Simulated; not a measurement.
# PtAl, PBE: a self-consistent calculation at fixed positions

Program: an electronic-structure code (development build), plane waves with its own PAW datasets. The cell is a known structure type with other elements put in, then strained and with its atoms displaced. It was generated, and needn't be a real material.

## Input

Lengths are in Å, energies in eV and positions fractional. Keys for the starting density, mixing and convergence are left out.

```yaml
crystal:
  lattice:
    - [3.016379, -0.004337, 0.014895]
    - [-0.004337, 2.957426, 0.02428]
    - [0.014895, 0.02428, 3.021384]
  atoms:
    - { symbol: Pt, position: [0.483012, 0.510646, 0.542621] }
    - { symbol: Al, position: [0.072204, 0.977856, 0.026206] }
kpoints:
  mp_grid: { grid: [6, 6, 6], shift: [0.0, 0.5, 0.5] }
magnetization:
  spin_polarized: false
scf:
  occupations: { method: gaussian, width: 0.023 }
  lower_state_search: "off"
hamiltonian:
  pseudopotentials: { kind: paw }
  xc: pbe
basis:
  ecutwfc: 420
```

## Result

- Free energy: -13061.9322 eV per cell, -6530.9661 eV per atom (its zero depends on the PAW datasets)
- Energy extrapolated to zero smearing: -13061.9321 eV per cell
- Valence electrons: 21
- k-points at the start of the run: 108
- Spin: not polarised

Electrons near each atom are the smooth valence density's integral over a sphere (radii in Å: Pt 1.40, Al 1.40). The spheres may overlap, only waves up to 11 Å⁻¹ are summed, and the values aren't ionic charges.

| Atom | Electrons |
|---|---|
| Pt 1 | 17.40 |
| Al 2 | 2.80 |

Long-wave Fourier components of the smooth valence density, as its integral over the cell times exp(-iG·r), in electrons:

| h k l | d, Å | Re | Im |
|---|---|---|---|
| 0 0 1 | 3.021 | -10.0 | 2.83 |
| 1 0 0 | 3.016 | -10.4 | -1.49 |
| 0 1 0 | 2.957 | -10.2 | 0.82 |
| 1 0 1 | 2.145 | 6.97 | -1.11 |
| 0 1 1 | 2.131 | 6.57 | -2.31 |
| 1 0 -1 | 2.124 | 6.43 | 2.58 |
| 1 -1 0 | 2.115 | 6.76 | 1.25 |
| 1 1 0 | 2.108 | 6.84 | 0.30 |
| 0 1 -1 | 2.096 | 6.62 | 1.34 |
| 1 1 1 | 1.744 | -4.87 | 1.17 |
| 1 -1 -1 | 1.736 | -4.49 | -1.99 |
| 1 -1 1 | 1.729 | -4.86 | 0.56 |
| 1 1 -1 | 1.714 | -4.61 | -1.39 |
| 0 0 2 | 1.510 | 2.78 | -1.68 |

This state isn't known to be the ground state.
